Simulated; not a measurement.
# Ge2Cd2Ba, a composed functional: a self-consistent calculation at fixed positions

Program: an electronic-structure code (development build), plane waves with its own PAW datasets. The cell is strained, with displaced atoms. It was generated, and needn't be a real material.

## Input

Lengths are in Å, energies in eV and positions fractional. Keys for the starting density, mixing and convergence are left out.

```yaml
crystal:
  lattice:
    - [0.008353, 4.678262, 0.009775]
    - [4.684613, 0.008353, -0.003777]
    - [2.351101, 2.331355, -5.723228]
  atoms:
    - { symbol: Ge, position: [0.389522, 0.394604, 0.221403] }
    - { symbol: Ge, position: [0.60454, 0.60347, 0.788195] }
    - { symbol: Cd, position: [0.739502, 0.245829, 0.501663] }
    - { symbol: Cd, position: [0.250773, 0.743546, 0.496468] }
    - { symbol: Ba, position: [0.002577, 0.003362, 0.003293] }
kpoints:
  mp_grid: { grid: [3, 3, 2], shift: [0, 0, 0] }
magnetization:
  spin_polarized: false
scf:
  occupations: { method: fermi_dirac }
hamiltonian:
  pseudopotentials: { kind: paw }
  xc: { exchange: pbe, correlation: pbe, exx: { coeff: 0.101 } }
basis:
  ecutwfc: 420
```

## Result

The hybrid ran on the mesh above. Its free energy and density were then corrected to a 4×4×3 mesh, by adding the change that a PBE run showed between the two meshes.

- Free energy: -31054.8106 eV per cell, -6210.9621 eV per atom (its zero depends on the PAW datasets)
- Valence electrons: 78
- k-points at the start of the run: 10
- Spin: not polarised

Electrons near each atom are the smooth valence density's integral over a sphere (radii in Å: Ge 1.40, Cd 1.40, Ba 1.40). The spheres may overlap, only waves up to 11 Å⁻¹ are summed, and the values aren't ionic charges.

| Atom | Electrons |
|---|---|
| Ge 1 | 12.96 |
| Ge 2 | 12.94 |
| Cd 3 | 18.75 |
| Cd 4 | 18.75 |
| Ba 5 | 7.34 |

Long-wave Fourier components of the smooth valence density, as its integral over the cell times exp(-iG·r), in electrons:

| h k l | d, Å | Re | Im |
|---|---|---|---|
| 0 0 1 | 5.726 | -23.0 | -0.51 |
| 0 1 1 | 4.338 | -11.1 | 0.21 |
| 1 0 0 | 4.337 | -13.5 | -0.46 |
| 0 1 0 | 4.333 | -12.8 | -0.24 |
| 1 0 1 | 4.324 | -11.5 | 0.02 |
| 1 1 1 | 3.316 | -4.24 | -2.35 |
| 1 -1 0 | 3.304 | -4.30 | 0.36 |
| 1 0 -1 | 2.964 | 13.4 | 0.47 |
| 0 1 2 | 2.962 | 11.4 | -0.75 |
| 0 1 -1 | 2.957 | 11.4 | 0.29 |
| 1 0 2 | 2.952 | 12.0 | -0.56 |
| 1 1 0 | 2.872 | 33.6 | 1.67 |
| 1 1 2 | 2.867 | 32.5 | 1.61 |
| 1 -1 -1 | 2.867 | 32.7 | 0.00 |

This state isn't known to be the ground state.
